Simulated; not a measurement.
# K2TiF6, a composed functional: a self-consistent calculation at fixed positions

Program: an electronic-structure code (development build), plane waves with its own PAW datasets. The cell is a slab in vacuum. It was generated, and needn't be a real material.

## Input

Lengths are in Å, energies in eV and positions fractional. Keys for the starting density, mixing and convergence are left out.

```yaml
crystal:
  lattice:
    - [5.826884, 0.0, 0.0]
    - [-0.002255, -4.689968, 0.0]
    - [0.0, 0.0, 20.29763664]
  atoms:
    - { symbol: K, position: [0.768922, 0.724701, 0.58123204] }
    - { symbol: K, position: [0.75416, 0.308575, 0.41876797] }
    - { symbol: Ti, position: [0.256478, 0.018412, 0.50010213] }
    - { symbol: F, position: [0.49479, 0.249786, 0.53813388] }
    - { symbol: F, position: [0.032403, 0.241908, 0.53784539] }
    - { symbol: F, position: [0.253802, 0.237606, 0.42405247] }
    - { symbol: F, position: [0.492149, 0.790426, 0.46197046] }
    - { symbol: F, position: [0.028158, 0.794543, 0.46056888] }
    - { symbol: F, position: [0.270756, 0.796521, 0.57516378] }
kpoints:
  mp_grid: { grid: [3, 4, 1], shift: [0.5, 0.5, 0.0] }
magnetization:
  spin_polarized: false
scf:
  occupations: { method: fermi_dirac }
  lower_state_search: "off"
hamiltonian:
  pseudopotentials: { kind: paw }
  xc: { exchange: r2scan, correlation: pbe }
efield:
  axis: 3
  dipole_correction: true
basis:
  ecutwfc: 500
```

## Result

- Free energy: -10461.2266 eV per cell, -1162.3585 eV per atom (its zero depends on the PAW datasets)
- Energy extrapolated to zero smearing: -10461.2266 eV per cell
- Valence electrons: 72
- k-points at the start of the run: 6
- Spin: not polarised

Electrons near each atom are the smooth valence density's integral over a sphere (radii in Å: K 1.40, Ti 1.40, F 0.96). The spheres may overlap, only waves up to 11 Å⁻¹ are summed, and the values aren't ionic charges.

| Atom | Electrons |
|---|---|
| K 1 | 7.79 |
| K 2 | 7.79 |
| Ti 3 | 12.38 |
| F 4 | 6.76 |
| F 5 | 6.78 |
| F 6 | 6.77 |
| F 7 | 6.76 |
| F 8 | 6.77 |
| F 9 | 6.77 |

Long-wave Fourier components of the smooth valence density, as its integral over the cell times exp(-iG·r), in electrons:

| h k l | d, Å | Re | Im |
|---|---|---|---|
| 0 0 1 | 20.298 | -66.8 | -0.09 |
| 0 0 2 | 10.149 | 52.7 | 0.15 |
| 0 0 3 | 6.766 | -33.5 | -0.14 |
| 1 0 0 | 5.827 | -0.67 | -11.9 |
| 1 0 1 | 5.601 | 0.67 | 12.0 |
| 1 0 -1 | 5.601 | 0.71 | 12.2 |
| 0 0 4 | 5.074 | 13.8 | 0.08 |
| 1 0 2 | 5.053 | -0.70 | -12.1 |
| 1 0 -2 | 5.053 | -0.75 | -12.5 |
| 0 1 0 | 4.690 | 11.7 | -1.39 |
| 0 1 1 | 4.570 | -17.5 | 1.91 |
| 0 1 -1 | 4.570 | -5.70 | 0.85 |
| 1 0 3 | 4.415 | 0.75 | 11.9 |
| 1 0 -3 | 4.415 | 0.73 | 12.4 |

This state isn't known to be the ground state.
